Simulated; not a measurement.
# NiF6Pt, PBE +U: a self-consistent calculation at fixed positions

Program: an electronic-structure code (development build), plane waves with its own PAW datasets. The cell is strained, with displaced atoms. It was generated, and needn't be a real material.

## Input

Lengths are in Å, energies in eV and positions fractional. Keys for the starting density, mixing and convergence are left out.

```yaml
crystal:
  lattice:
    - [4.842274, -0.17296, 0.03624]
    - [-2.570925, 4.132938, 0.053905]
    - [-2.437546, 1.512225, 4.532566]
  atoms:
    - { symbol: Ni, position: [0.501943, 0.491894, 0.489821] }
    - { symbol: F, position: [0.221489, 0.120225, 0.722226] }
    - { symbol: F, position: [0.870459, 0.357459, 0.747652] }
    - { symbol: F, position: [0.596492, 0.751402, 0.743252] }
    - { symbol: F, position: [0.809031, 0.903522, 0.239539] }
    - { symbol: F, position: [0.099202, 0.617818, 0.253482] }
    - { symbol: F, position: [0.397877, 0.233742, 0.284817] }
    - { symbol: Pt, position: [0.994963, 0.989915, 0.013245] }
kpoints:
  mp_grid: { grid: [5, 5, 4], shift: [0.5, 0.0, 0.5] }
magnetization:
  spin_polarized: true
scf:
  occupations: { method: fermi_dirac }
hamiltonian:
  pseudopotentials: { kind: paw }
  xc: pbe
  hubbard:
    projectors: all-electron-ortho-atomic
    sites: [{ species: Ni, l: d, u_eff: 1.74 }]
basis:
  ecutwfc: 420
```

## Result

- Free energy: -23204.0159 eV per cell, -2900.5020 eV per atom (its zero depends on the PAW datasets)
- Energy extrapolated to zero smearing: -23204.0157 eV per cell
- Valence electrons: 78
- k-points at the start of the run: 50
- Spin: collinear
- Total spin moment of the cell: about 2.0 μB

Electrons near each atom are the smooth valence density's integral over a sphere (radii in Å: Ni 1.38, F 0.96, Pt 1.40). The spheres may overlap, only waves up to 11 Å⁻¹ are summed, and the values aren't ionic charges. The spin moments are the program's own, from other spheres that don't overlap.

| Atom | Electrons | Spin moment, μB |
|---|---|---|
| Ni 1 | 18.37 | 1.57 |
| F 2 | 6.81 | 0.05 |
| F 3 | 6.81 | 0.04 |
| F 4 | 6.73 | 0.03 |
| F 5 | 7.16 | 0.03 |
| F 6 | 6.82 | 0.03 |
| F 7 | 6.80 | 0.04 |
| Pt 8 | 18.95 | 0.04 |

Eigenvalues of the Hubbard occupation matrices (spin up; spin down):

- Ni 1 3d: 0.97 0.98 1.00 1.00 1.00; 0.15 0.18 0.98 0.99 1.00

Long-wave Fourier components of the smooth valence density, as its integral over the cell times exp(-iG·r), in electrons:

| h k l | d, Å | Re | Im |
|---|---|---|---|
| 0 0 1 | 4.524 | -4.19 | -1.95 |
| 1 -1 -1 | 4.092 | 1.50 | 4.18 |
| 1 0 0 | 3.887 | 0.48 | 0.89 |
| 0 1 0 | 3.832 | -0.31 | -1.31 |
| 1 -1 0 | 3.618 | 30.7 | -1.94 |
| 0 1 1 | 3.525 | 30.0 | 2.88 |
| 1 0 -1 | 3.411 | 29.9 | 4.22 |
| 1 -1 -2 | 2.666 | 17.1 | -0.02 |
| 1 0 1 | 2.634 | 20.0 | 0.13 |
| 0 1 -1 | 2.553 | 17.3 | 3.16 |
| 1 -2 -1 | 2.428 | 7.13 | -1.88 |
| 2 -1 -1 | 2.416 | 4.17 | 0.28 |
| 0 1 2 | 2.291 | -3.22 | -4.00 |
| 1 -1 1 | 2.289 | -7.74 | 0.47 |

This state isn't known to be the ground state.
